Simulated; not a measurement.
# VPbO3, a composed functional: a self-consistent calculation at fixed positions

Program: an electronic-structure code (development build), plane waves with its own PAW datasets. The cell matches entry 4000425 of the Crystallography Open Database, at 0.965 times its volume per atom.

## Input

Lengths are in Å, energies in eV and positions fractional. Keys for the starting density, mixing and convergence are left out.

```yaml
crystal:
  lattice:
    - [3.75495344, 0.0, 0.0]
    - [0.0, 3.75495344, 0.0]
    - [0.0, 0.0, 4.61487587]
  atoms:
    - { symbol: V, position: [0.0, 0.0, 0.0], spin: 2.0 }
    - { symbol: Pb, position: [0.5, 0.5, 0.5708] }
    - { symbol: O, position: [0.5, 0.0, 0.8806] }
    - { symbol: O, position: [0.0, 0.5, 0.8806] }
    - { symbol: O, position: [0.0, 0.0, 0.358] }
kpoints:
  mp_grid: { grid: [5, 5, 4], shift: [0, 0, 0] }
magnetization:
  spin_polarized: true
scf:
  occupations: { method: fermi_dirac }
hamiltonian:
  pseudopotentials: { kind: paw }
  xc:
    exchange: pbe
    correlation: pbe
    exx: { coeff: 0.421, omega: 0.247 }
basis:
  ecutwfc: 420
```

## Result

- Free energy: -16526.8033 eV per cell, -3305.3607 eV per atom (its zero depends on the PAW datasets)
- Energy extrapolated to zero smearing: -16526.8033 eV per cell
- Valence electrons: 45
- k-points at the start of the run: 18
- Spin: collinear
- Total spin moment of the cell: about 1.0 μB

Electrons near each atom are the smooth valence density's integral over a sphere (radii in Å: V 1.40, Pb 1.40, O 0.95). The spheres may overlap, only waves up to 11 Å⁻¹ are summed, and the values aren't ionic charges. The spin moments are the program's own, from other spheres that don't overlap.

| Atom | Electrons | Spin moment, μB |
|---|---|---|
| V 1 | 13.54 | 0.74 |
| Pb 2 | 11.93 | 0.00 |
| O 3 | 5.81 | 0.01 |
| O 4 | 5.81 | 0.01 |
| O 5 | 5.78 | -0.09 |

Long-wave Fourier components of the smooth valence density, as its integral over the cell times exp(-iG·r), in electrons:

| h k l | d, Å | Re | Im |
|---|---|---|---|
| 0 0 1 | 4.615 | 5.51 | 7.50 |
| 0 1 0 | 3.755 | 5.21 | 0.00 |
| 1 0 0 | 3.755 | 5.21 | 0.00 |
| 0 1 1 | 2.913 | 11.8 | -6.57 |
| 0 1 -1 | 2.913 | 11.8 | 6.57 |
| 1 0 1 | 2.913 | 11.8 | -6.57 |
| 1 0 -1 | 2.913 | 11.8 | 6.57 |
| 1 1 0 | 2.655 | 9.71 | 0.00 |
| 1 -1 0 | 2.655 | 9.71 | 0.00 |
| 0 0 2 | 2.307 | 9.83 | 6.71 |
| 1 1 1 | 2.301 | -5.99 | -5.56 |
| 1 1 -1 | 2.301 | -5.99 | 5.56 |
| 1 -1 1 | 2.301 | -5.99 | -5.56 |
| 1 -1 -1 | 2.301 | -5.99 | 5.56 |

This state isn't known to be the ground state.
